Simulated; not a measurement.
# CsCl, PBE: a self-consistent calculation at fixed positions

Program: an electronic-structure code (development build), plane waves with its own PAW datasets. The cell is a known structure type with other elements put in, then strained and with its atoms displaced. It was generated, and needn't be a real material.

## Input

Lengths are in Å, energies in eV and positions fractional. Keys for the starting density, mixing and convergence are left out.

```yaml
crystal:
  lattice:
    - [0.105192, 3.332202, 3.405795]
    - [3.393893, 0.096844, 3.414143]
    - [3.422821, 3.369478, 0.067916]
  atoms:
    - { symbol: Cs, position: [0.950327, 0.966435, 0.018902] }
    - { symbol: Cl, position: [0.556681, 0.501773, 0.482375] }
kpoints:
  mp_grid: { grid: [5, 5, 5], shift: [0.0, 0.5, 0.5] }
magnetization:
  spin_polarized: false
scf:
  occupations: { method: fermi_dirac }
  lower_state_search: "off"
hamiltonian:
  pseudopotentials: { kind: paw }
  xc: pbe
basis:
  ecutwfc: 420
```

## Result

- Free energy: -6753.8304 eV per cell, -3376.9152 eV per atom (its zero depends on the PAW datasets)
- Energy extrapolated to zero smearing: -6753.8304 eV per cell
- Valence electrons: 16
- k-points at the start of the run: 63
- Spin: not polarised

Electrons near each atom are the smooth valence density's integral over a sphere (radii in Å: Cs 1.40, Cl 1.28). The spheres may overlap, only waves up to 11 Å⁻¹ are summed, and the values aren't ionic charges.

| Atom | Electrons |
|---|---|
| Cs 1 | 6.73 |
| Cl 2 | 6.26 |

Long-wave Fourier components of the smooth valence density, as its integral over the cell times exp(-iG·r), in electrons:

| h k l | d, Å | Re | Im |
|---|---|---|---|
| 1 1 1 | 3.966 | -0.43 | 3.06 |
| 0 0 1 | 3.861 | -0.27 | -1.06 |
| 0 1 0 | 3.814 | -0.37 | 0.98 |
| 1 0 0 | 3.803 | -0.19 | 2.99 |
| 1 1 0 | 3.375 | 7.16 | 0.34 |
| 0 1 1 | 3.353 | 7.83 | 0.75 |
| 1 0 1 | 3.300 | 7.50 | -0.31 |
| 1 2 1 | 2.405 | 3.59 | 0.30 |
| 1 1 2 | 2.401 | 3.86 | 0.11 |
| 2 1 1 | 2.380 | 3.05 | -0.31 |
| 1 0 -1 | 2.353 | 3.34 | -0.39 |
| 0 1 -1 | 2.340 | 3.55 | 0.20 |
| 1 -1 0 | 2.306 | 3.35 | -0.58 |
| 2 2 1 | 2.060 | -0.74 | 1.52 |

This state isn't known to be the ground state.
